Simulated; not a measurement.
# Cl2Co2, PBE: a self-consistent calculation at fixed positions

Program: an electronic-structure code (development build), plane waves with its own PAW datasets. The cell is a known structure type with other elements put in, then strained and with its atoms displaced. It was generated, and needn't be a real material.

## Input

Lengths are in Å, energies in eV and positions fractional. Keys for the starting density, mixing and convergence are left out.

```yaml
crystal:
  lattice:
    - [1.865809, 3.292175, 0.022225]
    - [-1.857642, 3.28746, -0.071608]
    - [0.127144, -0.038633, 5.098007]
  atoms:
    - { symbol: Cl, position: [0.358811, 0.340087, 0.241096] }
    - { symbol: Cl, position: [0.665236, 0.622152, 0.726211] }
    - { symbol: Co, position: [0.01385, 0.999572, 0.97265] }
    - { symbol: Co, position: [0.995398, 0.983809, 0.503494] }
kpoints:
  mp_grid: { grid: [6, 6, 4], shift: [0.5, 0.5, 0.5] }
magnetization:
  spin_polarized: true
  magnetic_field: -13.34
scf:
  occupations: { method: fermi_dirac }
hamiltonian:
  pseudopotentials: { kind: paw }
  xc: pbe
basis:
  ecutwfc: 420
```

## Result

- Free energy: -12410.7081 eV per cell, -3102.6770 eV per atom (its zero depends on the PAW datasets)
- Energy extrapolated to zero smearing: -12410.6723 eV per cell
- Valence electrons: 48
- k-points at the start of the run: 72
- Spin: collinear
- Total spin moment of the cell: about -4.0 μB

Electrons near each atom are the smooth valence density's integral over a sphere (radii in Å: Cl 1.28, Co 1.39). The spheres may overlap, only waves up to 11 Å⁻¹ are summed, and the values aren't ionic charges. The spin moments are the program's own, from other spheres that don't overlap.

| Atom | Electrons | Spin moment, μB |
|---|---|---|
| Cl 1 | 6.31 | -0.11 |
| Cl 2 | 6.37 | -0.11 |
| Co 3 | 16.40 | -1.85 |
| Co 4 | 16.52 | -1.80 |

Long-wave Fourier components of the smooth valence density, as its integral over the cell times exp(-iG·r), in electrons:

| h k l | d, Å | Re | Im |
|---|---|---|---|
| 0 0 1 | 5.093 | -0.73 | 2.87 |
| 1 1 0 | 3.289 | 24.0 | 0.52 |
| 1 0 0 | 3.242 | 21.7 | -0.42 |
| 0 1 0 | 3.234 | 21.2 | 0.77 |
| 0 1 -1 | 2.795 | 4.91 | -3.50 |
| 1 1 -1 | 2.783 | -6.10 | -4.60 |
| 1 0 1 | 2.781 | -4.93 | 0.84 |
| 1 1 1 | 2.744 | 5.82 | 0.63 |
| 1 0 -1 | 2.691 | 4.47 | -4.57 |
| 0 1 1 | 2.669 | -4.32 | 0.21 |
| 0 0 2 | 2.546 | 17.1 | 2.29 |
| 0 1 -2 | 2.052 | 20.7 | -2.01 |
| 1 0 2 | 2.039 | 21.1 | 2.60 |
| 1 1 -2 | 2.029 | 19.5 | -2.53 |

This state isn't known to be the ground state.
